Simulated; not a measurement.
# Lu4Si8Pt4, r2SCAN: a self-consistent calculation at fixed positions

Program: an electronic-structure code (development build), plane waves with its own PAW datasets. The cell is a known structure type with other elements put in, at an estimated volume. It was generated, and needn't be a real material.

## Input

Lengths are in Å, energies in eV and positions fractional. Keys for the starting density, mixing and convergence are left out.

```yaml
crystal:
  lattice:
    - [0.0, 8.542634, 0.0]
    - [4.152991, 0.0, 0.0]
    - [2.076495, 4.271317, -7.987535]
  atoms:
    - { symbol: Lu, position: [0.7966, 0.2966, 0.4068] }
    - { symbol: Lu, position: [0.2034, 0.7034, 0.5932] }
    - { symbol: Lu, position: [0.76146, 0.5, 0.0] }
    - { symbol: Lu, position: [0.23854, 0.5, 0.0] }
    - { symbol: Si, position: [0.92278, 0.92278, 0.15444] }
    - { symbol: Si, position: [0.07722, 0.07722, 0.84556] }
    - { symbol: Si, position: [0.46061, 0.30345, 0.3931] }
    - { symbol: Si, position: [0.14629, 0.30345, 0.3931] }
    - { symbol: Si, position: [0.53939, 0.69655, 0.6069] }
    - { symbol: Si, position: [0.85371, 0.69655, 0.6069] }
    - { symbol: Si, position: [0.57946, 0.07946, 0.84108] }
    - { symbol: Si, position: [0.42054, 0.92054, 0.15892] }
    - { symbol: Pt, position: [0.39578, 0.1474, 0.7052] }
    - { symbol: Pt, position: [0.89902, 0.1474, 0.7052] }
    - { symbol: Pt, position: [0.60422, 0.8526, 0.2948] }
    - { symbol: Pt, position: [0.10098, 0.8526, 0.2948] }
kpoints:
  mp_grid: { grid: [3, 5, 3], shift: [0.0, 0.5, 0.0] }
magnetization:
  spin_polarized: false
scf:
  occupations: { method: fermi_dirac }
  lower_state_search: "off"
hamiltonian:
  pseudopotentials: { kind: paw }
  xc: r2scan
basis:
  ecutwfc: 500
```

## Result

- Free energy: -114249.5625 eV per cell, -7140.5977 eV per atom (its zero depends on the PAW datasets)
- Energy extrapolated to zero smearing: -114249.4774 eV per cell
- Valence electrons: 204
- k-points at the start of the run: 16
- Spin: not polarised

Electrons near each atom are the smooth valence density's integral over a sphere (radii in Å: Lu 1.40, Si 1.40, Pt 1.40). The spheres may overlap, only waves up to 11 Å⁻¹ are summed, and the values aren't ionic charges.

| Atom | Electrons |
|---|---|
| Lu 1 | 22.98 |
| Lu 2 | 22.98 |
| Lu 3 | 22.72 |
| Lu 4 | 22.72 |
| Si 5 | 3.69 |
| Si 6 | 3.69 |
| Si 7 | 3.69 |
| Si 8 | 3.69 |
| Si 9 | 3.69 |
| Si 10 | 3.69 |
| Si 11 | 3.42 |
| Si 12 | 3.42 |
| Pt 13 | 17.47 |
| Pt 14 | 17.47 |
| Pt 15 | 17.47 |
| Pt 16 | 17.47 |

Long-wave Fourier components of the smooth valence density, as its integral over the cell times exp(-iG·r), in electrons:

| h k l | d, Å | Re | Im |
|---|---|---|---|
| 0 0 1 | 7.987 | -13.8 | 0.00 |
| 1 0 0 | 7.533 | 14.9 | 0.00 |
| 1 0 1 | 7.533 | 14.9 | 0.00 |
| 1 0 2 | 4.519 | -25.0 | 0.00 |
| 1 0 -1 | 4.519 | -25.0 | 0.00 |
| 2 0 1 | 4.271 | -49.7 | 0.00 |
| 0 1 0 | 4.019 | -14.2 | 0.00 |
| 0 1 1 | 4.019 | -14.2 | 0.00 |
| 0 0 2 | 3.994 | 8.18 | 0.00 |
| 2 0 0 | 3.767 | -49.6 | 0.00 |
| 2 0 2 | 3.767 | -49.6 | 0.00 |
| 1 1 1 | 3.735 | -36.8 | 0.00 |
| 1 -1 0 | 3.735 | -36.8 | 0.00 |
| 1 1 0 | 3.383 | 25.3 | 0.00 |

This state isn't known to be the ground state.
